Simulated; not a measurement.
# Ru3Sc, PBE: a self-consistent calculation at fixed positions

Program: an electronic-structure code (development build), plane waves with its own PAW datasets. The cell is a known structure type with other elements put in, at an estimated volume. It was generated, and needn't be a real material.

## Input

Lengths are in Å, energies in eV and positions fractional. Keys for the starting density, mixing and convergence are left out.

```yaml
crystal:
  lattice:
    - [3.97439, 0.0, 0.0]
    - [0.0, 3.97439, 0.0]
    - [0.0, 0.0, 3.97439]
  atoms:
    - { symbol: Ru, position: [0.0, 0.5, 0.5] }
    - { symbol: Ru, position: [0.5, 0.0, 0.5] }
    - { symbol: Ru, position: [0.5, 0.5, 0.0] }
    - { symbol: Sc, position: [0.0, 0.0, 0.0] }
kpoints:
  mp_grid: { grid: [5, 5, 5], shift: [0.5, 0.5, 0.5] }
magnetization:
  spin_polarized: false
scf:
  occupations: { method: fermi_dirac }
  lower_state_search: "off"
hamiltonian:
  pseudopotentials: { kind: paw }
  xc: pbe
basis:
  ecutwfc: 420
```

## Result

- Free energy: -19771.9984 eV per cell, -4942.9996 eV per atom (its zero depends on the PAW datasets)
- Energy extrapolated to zero smearing: -19771.8767 eV per cell
- Valence electrons: 59
- k-points at the start of the run: 10
- Spin: not polarised

Electrons near each atom are the smooth valence density's integral over a sphere (radii in Å: Ru 1.40, Sc 1.40). The spheres may overlap, only waves up to 11 Å⁻¹ are summed, and the values aren't ionic charges.

| Atom | Electrons |
|---|---|
| Ru 1 | 15.14 |
| Ru 2 | 15.14 |
| Ru 3 | 15.14 |
| Sc 4 | 9.91 |

Long-wave Fourier components of the smooth valence density, as its integral over the cell times exp(-iG·r), in electrons:

| h k l | d, Å | Re | Im |
|---|---|---|---|
| 0 0 1 | 3.974 | -4.03 | 0.00 |
| 0 1 0 | 3.974 | -4.03 | 0.00 |
| 1 0 0 | 3.974 | -4.03 | 0.00 |
| 0 1 1 | 2.810 | -3.07 | 0.00 |
| 0 1 -1 | 2.810 | -3.07 | 0.00 |
| 1 0 1 | 2.810 | -3.07 | 0.00 |
| 1 0 -1 | 2.810 | -3.07 | 0.00 |
| 1 1 0 | 2.810 | -3.07 | 0.00 |
| 1 -1 0 | 2.810 | -3.07 | 0.00 |
| 1 1 1 | 2.295 | 26.1 | 0.00 |
| 1 1 -1 | 2.295 | 26.1 | 0.00 |
| 1 -1 1 | 2.295 | 26.1 | 0.00 |
| 1 -1 -1 | 2.295 | 26.1 | 0.00 |
| 0 0 2 | 1.987 | 21.1 | 0.00 |

This state isn't known to be the ground state.
